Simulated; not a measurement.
# LuKSe2, PBE: a self-consistent calculation at fixed positions

Program: an electronic-structure code (development build), plane waves with its own PAW datasets. The cell is disordered. It was generated, and needn't be a real material.

## Input

Lengths are in Å, energies in eV and positions fractional. Keys for the starting density, mixing and convergence are left out.

```yaml
crystal:
  lattice:
    - [4.650766, -0.026602, -0.355771]
    - [0.423558, 4.640372, 0.716669]
    - [-0.409354, -0.161994, 5.334069]
  atoms:
    - { symbol: Lu, position: [0.230422, 0.408153, 0.477919] }
    - { symbol: K, position: [0.660975, 0.9127, 0.236585] }
    - { symbol: Se, position: [0.531886, 0.849817, 0.722453] }
    - { symbol: Se, position: [0.070689, 0.002181, 0.874169] }
kpoints:
  mp_grid: { grid: [4, 4, 4], shift: [0.0, 0.0, 0.0] }
magnetization:
  spin_polarized: false
scf:
  occupations: { method: fermi_dirac }
  lower_state_search: "off"
hamiltonian:
  pseudopotentials: { kind: paw }
  xc: pbe
basis:
  ecutwfc: 420
```

## Result

- Free energy: -27208.4361 eV per cell, -6802.1090 eV per atom (its zero depends on the PAW datasets)
- Energy extrapolated to zero smearing: -27208.3978 eV per cell
- Valence electrons: 66
- k-points at the start of the run: 36
- Spin: not polarised

Electrons near each atom are the smooth valence density's integral over a sphere (radii in Å: Lu 1.40, K 1.40, Se 1.40). The spheres may overlap, only waves up to 11 Å⁻¹ are summed, and the values aren't ionic charges.

| Atom | Electrons |
|---|---|
| Lu 1 | 22.69 |
| K 2 | 8.03 |
| Se 3 | 15.12 |
| Se 4 | 15.02 |

Long-wave Fourier components of the smooth valence density, as its integral over the cell times exp(-iG·r), in electrons:

| h k l | d, Å | Re | Im |
|---|---|---|---|
| 0 0 1 | 5.247 | -13.2 | 13.6 |
| 0 1 0 | 4.664 | 9.71 | 2.87 |
| 1 0 0 | 4.591 | -2.11 | -17.7 |
| 1 0 -1 | 3.771 | 3.58 | 16.1 |
| 0 1 1 | 3.730 | 15.6 | 21.7 |
| 1 1 0 | 3.432 | -15.0 | 3.18 |
| 0 1 -1 | 3.284 | 29.8 | -3.96 |
| 1 0 1 | 3.207 | 10.2 | 12.8 |
| 1 -1 0 | 3.131 | 13.1 | 26.5 |
| 1 -1 -1 | 2.956 | -0.20 | -21.1 |
| 1 1 -1 | 2.909 | 3.97 | -19.5 |
| 1 1 1 | 2.837 | 32.3 | -9.55 |
| 0 0 2 | 2.623 | 1.69 | 10.0 |
| 1 -1 1 | 2.483 | 0.45 | -16.0 |

This state isn't known to be the ground state.
